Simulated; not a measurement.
# Cl12H4, r2SCAN: a self-consistent calculation at fixed positions

Program: an electronic-structure code (development build), plane waves with its own PAW datasets. The cell is a known structure type with other elements put in, at an estimated volume. It was generated, and needn't be a real material.

## Input

Lengths are in Å, energies in eV and positions fractional. Keys for the starting density, mixing and convergence are left out.

```yaml
crystal:
  lattice:
    - [11.039276, 0.0, 0.0]
    - [0.0, 9.30905, 0.0]
    - [0.0, 0.0, 3.943897]
  atoms:
    - { symbol: Cl, position: [0.39, 0.26, 0.0] }
    - { symbol: Cl, position: [0.11, 0.74, 0.5] }
    - { symbol: Cl, position: [0.89, 0.24, 0.0] }
    - { symbol: Cl, position: [0.61, 0.76, 0.5] }
    - { symbol: H, position: [0.465, 0.44, 0.25] }
    - { symbol: H, position: [0.035, 0.56, 0.75] }
    - { symbol: H, position: [0.965, 0.06, 0.75] }
    - { symbol: H, position: [0.535, 0.94, 0.25] }
    - { symbol: Cl, position: [0.37, 0.61, 0.0] }
    - { symbol: Cl, position: [0.13, 0.39, 0.5] }
    - { symbol: Cl, position: [0.87, 0.89, 0.0] }
    - { symbol: Cl, position: [0.63, 0.11, 0.5] }
    - { symbol: Cl, position: [0.635, 0.45, 0.0] }
    - { symbol: Cl, position: [0.865, 0.55, 0.5] }
    - { symbol: Cl, position: [0.135, 0.05, 0.0] }
    - { symbol: Cl, position: [0.365, 0.95, 0.5] }
kpoints:
  mp_grid: { grid: [2, 2, 5], shift: [0.5, 0.0, 0.0] }
magnetization:
  spin_polarized: false
scf:
  occupations: { method: fermi_dirac }
  lower_state_search: "off"
hamiltonian:
  pseudopotentials: { kind: paw }
  xc: r2scan
basis:
  ecutwfc: 500
```

## Result

- Free energy: -13053.9599 eV per cell, -815.8725 eV per atom (its zero depends on the PAW datasets)
- Energy extrapolated to zero smearing: -13053.4236 eV per cell
- Valence electrons: 88
- k-points at the start of the run: 6
- Spin: not polarised

Electrons near each atom are the smooth valence density's integral over a sphere (radii in Å: Cl 1.28, H 0.66). The spheres may overlap, only waves up to 11 Å⁻¹ are summed, and the values aren't ionic charges.

| Atom | Electrons |
|---|---|
| Cl 1 | 5.88 |
| Cl 2 | 5.88 |
| Cl 3 | 5.88 |
| Cl 4 | 5.88 |
| H 5 | 0.35 |
| H 6 | 0.35 |
| H 7 | 0.35 |
| H 8 | 0.35 |
| Cl 9 | 5.89 |
| Cl 10 | 5.89 |
| Cl 11 | 5.89 |
| Cl 12 | 5.89 |
| Cl 13 | 5.88 |
| Cl 14 | 5.88 |
| Cl 15 | 5.88 |
| Cl 16 | 5.88 |

Long-wave Fourier components of the smooth valence density, as its integral over the cell times exp(-iG·r), in electrons:

| h k l | d, Å | Re | Im |
|---|---|---|---|
| 1 1 0 | 7.117 | 0.00 | -2.01 |
| 1 -1 0 | 7.117 | 0.00 | -2.01 |
| 2 0 0 | 5.520 | 2.64 | 0.00 |
| 2 1 0 | 4.748 | 1.16 | 0.00 |
| 2 -1 0 | 4.748 | -1.16 | 0.00 |
| 0 2 0 | 4.654 | 1.95 | 0.00 |
| 1 2 0 | 4.289 | 0.00 | 2.10 |
| 1 -2 0 | 4.289 | 0.00 | -2.10 |
| 1 0 1 | 3.714 | 0.00 | 2.25 |
| 1 0 -1 | 3.714 | 0.00 | -2.25 |
| 0 1 1 | 3.631 | 0.00 | -11.4 |
| 0 1 -1 | 3.631 | 0.00 | -11.4 |
| 2 2 0 | 3.558 | -3.69 | 0.00 |
| 2 -2 0 | 3.558 | -3.69 | 0.00 |

This state isn't known to be the ground state.
